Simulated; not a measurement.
# Tm2O6B2, PBE: a self-consistent calculation at fixed positions

Program: an electronic-structure code (development build), plane waves with its own PAW datasets. The cell is a known structure type with other elements put in, then strained and with its atoms displaced. It was generated, and needn't be a real material.

## Input

Lengths are in Å, energies in eV and positions fractional. Keys for the starting density, mixing and convergence are left out.

```yaml
crystal:
  lattice:
    - [6.24477, 0.053247, -0.044014]
    - [0.042745, 4.874959, -0.069436]
    - [-1.260344, -0.064577, 3.847138]
  atoms:
    - { symbol: Tm, position: [0.773661, 0.293559, 0.643995] }
    - { symbol: Tm, position: [0.231093, 0.734862, 0.353378] }
    - { symbol: O, position: [0.37599, 0.250604, 0.30359] }
    - { symbol: O, position: [0.62625, 0.757426, 0.686424] }
    - { symbol: B, position: [0.228807, 0.247282, 0.994405] }
    - { symbol: B, position: [0.801476, 0.75852, 0.011348] }
    - { symbol: O, position: [0.170229, 0.005201, 0.811869] }
    - { symbol: O, position: [0.825396, 0.507419, 0.1577] }
    - { symbol: O, position: [0.808726, 0.986756, 0.176507] }
    - { symbol: O, position: [0.170365, 0.44699, 0.849429] }
kpoints:
  mp_grid: { grid: [3, 4, 5], shift: [0.5, 0.5, 0.0] }
magnetization:
  spin_polarized: true
  magnetic_field: 31.51
scf:
  occupations: { method: fermi_dirac }
hamiltonian:
  pseudopotentials: { kind: paw }
  xc: pbe
basis:
  ecutwfc: 420
```

## Result

- Free energy: -29548.7543 eV per cell, -2954.8754 eV per atom (its zero depends on the PAW datasets)
- Energy extrapolated to zero smearing: -29548.5716 eV per cell
- Valence electrons: 88
- k-points at the start of the run: 30
- Spin: collinear
- Total spin moment of the cell: about 3.9 μB

Electrons near each atom are the smooth valence density's integral over a sphere (radii in Å: Tm 1.40, O 0.95, B 1.15). The spheres may overlap, only waves up to 11 Å⁻¹ are summed, and the values aren't ionic charges. The spin moments are the program's own, from other spheres that don't overlap.

| Atom | Electrons | Spin moment, μB |
|---|---|---|
| Tm 1 | 20.69 | 1.76 |
| Tm 2 | 20.64 | 1.71 |
| O 3 | 5.92 | 0.04 |
| O 4 | 5.80 | 0.06 |
| B 5 | 7.12 | 0.00 |
| B 6 | 5.83 | 0.00 |
| O 7 | 5.86 | 0.06 |
| O 8 | 5.91 | 0.04 |
| O 9 | 5.92 | 0.05 |
| O 10 | 6.13 | 0.03 |

Long-wave Fourier components of the smooth valence density, as its integral over the cell times exp(-iG·r), in electrons:

| h k l | d, Å | Re | Im |
|---|---|---|---|
| 1 0 0 | 5.921 | 8.45 | 0.26 |
| 0 1 0 | 4.873 | -6.30 | -0.65 |
| 0 0 1 | 3.837 | -12.0 | -0.34 |
| 1 0 -1 | 3.821 | 23.2 | -1.39 |
| 1 1 0 | 3.776 | 20.0 | -3.53 |
| 1 -1 0 | 3.749 | -22.7 | -2.10 |
| 0 1 -1 | 3.057 | -15.7 | 0.44 |
| 1 1 -1 | 3.056 | -35.8 | 3.51 |
| 0 1 1 | 2.974 | 19.9 | -2.51 |
| 2 0 0 | 2.960 | -42.9 | 0.35 |
| 1 -1 -1 | 2.960 | 23.9 | 0.43 |
| 1 0 1 | 2.835 | -11.7 | 0.81 |
| 2 0 -1 | 2.816 | -3.15 | -1.46 |
| 2 1 0 | 2.538 | 17.2 | -1.87 |

This state isn't known to be the ground state. An open f shell has many self-consistent states, and a run often ends in a higher one.
